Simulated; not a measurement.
# Li4I2Si2O8Ge, a composed functional: a self-consistent calculation at fixed positions

Program: an electronic-structure code (development build), plane waves with its own PAW datasets. The cell is a crystal's, with a point defect. It was generated, and needn't be a real material.

## Input

Lengths are in Å, energies in eV and positions fractional. Keys for the starting density, mixing and convergence are left out.

```yaml
crystal:
  lattice:
    - [7.294791, 0.104306, 0.004267]
    - [0.088916, 6.38919, 0.056534]
    - [0.00338, 0.052527, 5.850608]
  atoms:
    - { symbol: Li, position: [0.245995, 0.321042, 0.012426] }
    - { symbol: Li, position: [0.253302, 0.671736, 0.49069] }
    - { symbol: Li, position: [0.75896, 0.323215, 0.03644] }
    - { symbol: Li, position: [0.715218, 0.692041, 0.504777] }
    - { symbol: I, position: [0.511118, 0.825852, 0.996305] }
    - { symbol: I, position: [0.994697, 0.179691, 0.479879] }
    - { symbol: Si, position: [0.993607, 0.833942, 0.015555] }
    - { symbol: Si, position: [0.510279, 0.164777, 0.518175] }
    - { symbol: O, position: [0.216181, 0.675098, 0.891659] }
    - { symbol: O, position: [0.284864, 0.371305, 0.36345] }
    - { symbol: O, position: [0.783988, 0.678979, 0.859147] }
    - { symbol: O, position: [0.719264, 0.334361, 0.418909] }
    - { symbol: O, position: [0.99584, 0.134522, 0.904543] }
    - { symbol: O, position: [0.494678, 0.852064, 0.418923] }
    - { symbol: O, position: [0.509093, 0.156912, 0.859483] }
    - { symbol: O, position: [0.999394, 0.838508, 0.364913] }
    - { symbol: Ge, position: [0.441524, 0.516647, 0.238962] }
kpoints:
  mp_grid: { grid: [3, 3, 3], shift: [0.0, 0.5, 0.0] }
magnetization:
  spin_polarized: false
scf:
  occupations: { method: cold, width: 0.1066 }
  lower_state_search: "off"
hamiltonian:
  pseudopotentials: { kind: paw }
  xc:
    exchange: { pbe: { weight: 1.0, kappa: 0.459, mu: 0.2328 } }
    correlation: pbesol
basis:
  ecutwfc: 420
```

## Result

- Free energy: -25962.1248 eV per cell, -1527.1838 eV per atom (its zero depends on the PAW datasets)
- Energy extrapolated to zero smearing: -25962.1238 eV per cell
- Valence electrons: 116
- k-points at the start of the run: 14
- Spin: not polarised

Electrons near each atom are the smooth valence density's integral over a sphere (radii in Å: Li 1.40, I 1.40, Si 1.40, O 0.95, Ge 1.40). The spheres may overlap, only waves up to 11 Å⁻¹ are summed, and the values aren't ionic charges.

| Atom | Electrons |
|---|---|
| Li 1 | 2.76 |
| Li 2 | 2.94 |
| Li 3 | 2.55 |
| Li 4 | 2.92 |
| I 5 | 15.00 |
| I 6 | 14.94 |
| Si 7 | 3.17 |
| Si 8 | 3.18 |
| O 9 | 5.48 |
| O 10 | 5.75 |
| O 11 | 5.48 |
| O 12 | 5.53 |
| O 13 | 5.47 |
| O 14 | 5.53 |
| O 15 | 5.53 |
| O 16 | 5.48 |
| Ge 17 | 13.85 |

Long-wave Fourier components of the smooth valence density, as its integral over the cell times exp(-iG·r), in electrons:

| h k l | d, Å | Re | Im |
|---|---|---|---|
| 1 0 0 | 7.293 | -12.2 | -2.43 |
| 0 1 0 | 6.386 | 0.67 | 2.79 |
| 0 0 1 | 5.850 | -0.19 | -13.0 |
| 1 1 0 | 4.873 | 12.3 | -11.3 |
| 1 -1 0 | 4.739 | 9.86 | 23.9 |
| 1 0 1 | 4.565 | -23.0 | 7.43 |
| 1 0 -1 | 4.561 | -10.1 | -10.1 |
| 0 1 1 | 4.353 | -0.43 | 31.0 |
| 0 1 -1 | 4.276 | 2.43 | 6.11 |
| 1 1 1 | 3.771 | -7.14 | -12.3 |
| 1 1 -1 | 3.719 | -12.4 | 15.3 |
| 1 -1 -1 | 3.705 | -13.8 | 12.4 |
| 1 -1 1 | 3.660 | 1.31 | -12.0 |
| 2 0 0 | 3.646 | 27.6 | 5.75 |

This state isn't known to be the ground state.
